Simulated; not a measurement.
# NGeCa3, PBE: a self-consistent calculation at fixed positions

Program: an electronic-structure code (development build), plane waves with its own PAW datasets. The cell is strained, with displaced atoms. It was generated, and needn't be a real material.

## Input

Lengths are in Å, energies in eV and positions fractional. Keys for the starting density, mixing and convergence are left out.

```yaml
crystal:
  lattice:
    - [4.920237, -0.078246, 0.018214]
    - [-0.078246, 4.738256, 0.07296]
    - [0.018214, 0.07296, 4.608157]
  atoms:
    - { symbol: "N", position: [0.494405, 0.505936, 0.524665] }
    - { symbol: Ge, position: [0.989055, 0.031017, 0.01895] }
    - { symbol: Ca, position: [0.991033, 0.494564, 0.512728] }
    - { symbol: Ca, position: [0.52321, 0.006336, 0.483143] }
    - { symbol: Ca, position: [0.500356, 0.52965, 0.998261] }
kpoints:
  mp_grid: { grid: [4, 4, 4], shift: [0.5, 0.0, 0.0] }
magnetization:
  spin_polarized: false
scf:
  occupations: { method: fermi_dirac }
  lower_state_search: "off"
hamiltonian:
  pseudopotentials: { kind: paw }
  xc: pbe
basis:
  ecutwfc: 420
```

## Result

- Free energy: -10133.0259 eV per cell, -2026.6052 eV per atom (its zero depends on the PAW datasets)
- Energy extrapolated to zero smearing: -10132.9770 eV per cell
- Valence electrons: 49
- k-points at the start of the run: 32
- Spin: not polarised

Electrons near each atom are the smooth valence density's integral over a sphere (radii in Å: N 1.02, Ge 1.40, Ca 1.40). The spheres may overlap, only waves up to 11 Å⁻¹ are summed, and the values aren't ionic charges.

| Atom | Electrons |
|---|---|
| N 1 | 4.81 |
| Ge 2 | 12.78 |
| Ca 3 | 8.56 |
| Ca 4 | 8.59 |
| Ca 5 | 8.65 |

Long-wave Fourier components of the smooth valence density, as its integral over the cell times exp(-iG·r), in electrons:

| h k l | d, Å | Re | Im |
|---|---|---|---|
| 1 0 0 | 4.918 | -0.21 | 2.24 |
| 0 1 0 | 4.735 | -0.29 | -1.31 |
| 0 0 1 | 4.606 | -0.12 | -0.81 |
| 1 -1 0 | 3.468 | 7.81 | 4.70 |
| 1 0 1 | 3.376 | 8.07 | -1.15 |
| 1 1 0 | 3.357 | 8.04 | -1.87 |
| 0 1 1 | 3.355 | 7.60 | -3.56 |
| 1 0 -1 | 3.348 | 7.69 | 0.40 |
| 0 1 -1 | 3.251 | 8.02 | 2.41 |
| 1 -1 -1 | 2.793 | 21.0 | 3.04 |
| 1 1 1 | 2.750 | 21.2 | -2.98 |
| 1 -1 1 | 2.748 | 21.3 | 2.30 |
| 1 1 -1 | 2.677 | 20.7 | -2.15 |
| 2 0 0 | 2.459 | 25.0 | 0.50 |

This state isn't known to be the ground state.
